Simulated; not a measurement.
# Ca2Sc2O4, a composed functional: a self-consistent calculation at fixed positions

Program: an electronic-structure code (development build), plane waves with its own PAW datasets. The cell is a known structure type with other elements put in, then strained and with its atoms displaced. It was generated, and needn't be a real material.

## Input

Lengths are in Å, energies in eV and positions fractional. Keys for the starting density, mixing and convergence are left out.

```yaml
crystal:
  lattice:
    - [1.708702, 2.958612, -0.010753]
    - [-1.675765, 2.939596, -0.012825]
    - [0.007939, -0.052155, 12.852775]
  atoms:
    - { symbol: Ca, position: [0.316859, 0.346624, 0.243856] }
    - { symbol: Ca, position: [0.759884, 0.645949, 0.756406] }
    - { symbol: Sc, position: [0.032257, 0.008159, 0.999576] }
    - { symbol: Sc, position: [0.944475, 0.054382, 0.504713] }
    - { symbol: O, position: [0.368423, 0.311274, 0.075659] }
    - { symbol: O, position: [0.574623, 0.729973, 0.580227] }
    - { symbol: O, position: [0.345162, 0.387126, 0.428819] }
    - { symbol: O, position: [0.653317, 0.757872, 0.917498] }
kpoints:
  mp_grid: { grid: [6, 6, 2], shift: [0.0, 0.0, 0.5] }
magnetization:
  spin_polarized: false
scf:
  occupations: { method: fermi_dirac, width: 0.0484 }
  lower_state_search: "off"
hamiltonian:
  pseudopotentials: { kind: paw }
  xc: { exchange: slater, correlation: lda }
basis:
  ecutwfc: 420
```

## Result

- Free energy: -9956.0306 eV per cell, -1244.5038 eV per atom (its zero depends on the PAW datasets)
- Energy extrapolated to zero smearing: -9956.0215 eV per cell
- Valence electrons: 66
- k-points at the start of the run: 36
- Spin: not polarised

Electrons near each atom are the smooth valence density's integral over a sphere (radii in Å: Ca 1.40, Sc 1.40, O 0.95). The spheres may overlap, only waves up to 11 Å⁻¹ are summed, and the values aren't ionic charges.

| Atom | Electrons |
|---|---|
| Ca 1 | 8.65 |
| Ca 2 | 8.71 |
| Sc 3 | 9.77 |
| Sc 4 | 9.85 |
| O 5 | 5.66 |
| O 6 | 5.64 |
| O 7 | 5.64 |
| O 8 | 5.66 |

Long-wave Fourier components of the smooth valence density, as its integral over the cell times exp(-iG·r), in electrons:

| h k l | d, Å | Re | Im |
|---|---|---|---|
| 0 0 1 | 12.852 | 0.62 | 0.86 |
| 0 0 2 | 6.426 | 14.8 | -0.58 |
| 0 0 3 | 4.284 | -2.38 | 0.96 |
| 0 0 4 | 3.213 | 18.0 | -0.71 |
| 1 0 0 | 2.950 | -2.30 | 0.07 |
| 1 1 0 | 2.949 | -3.09 | 2.08 |
| 0 1 0 | 2.921 | -0.02 | -0.65 |
| 1 1 -1 | 2.879 | -18.3 | 2.72 |
| 1 0 -1 | 2.877 | 17.4 | -3.47 |
| 1 0 1 | 2.873 | -15.3 | 0.57 |
| 1 1 1 | 2.869 | 10.9 | -3.30 |
| 0 1 -1 | 2.852 | 18.4 | -1.37 |
| 0 1 1 | 2.845 | -13.7 | 2.68 |
| 1 1 -2 | 2.688 | 15.2 | -0.11 |

This state isn't known to be the ground state.
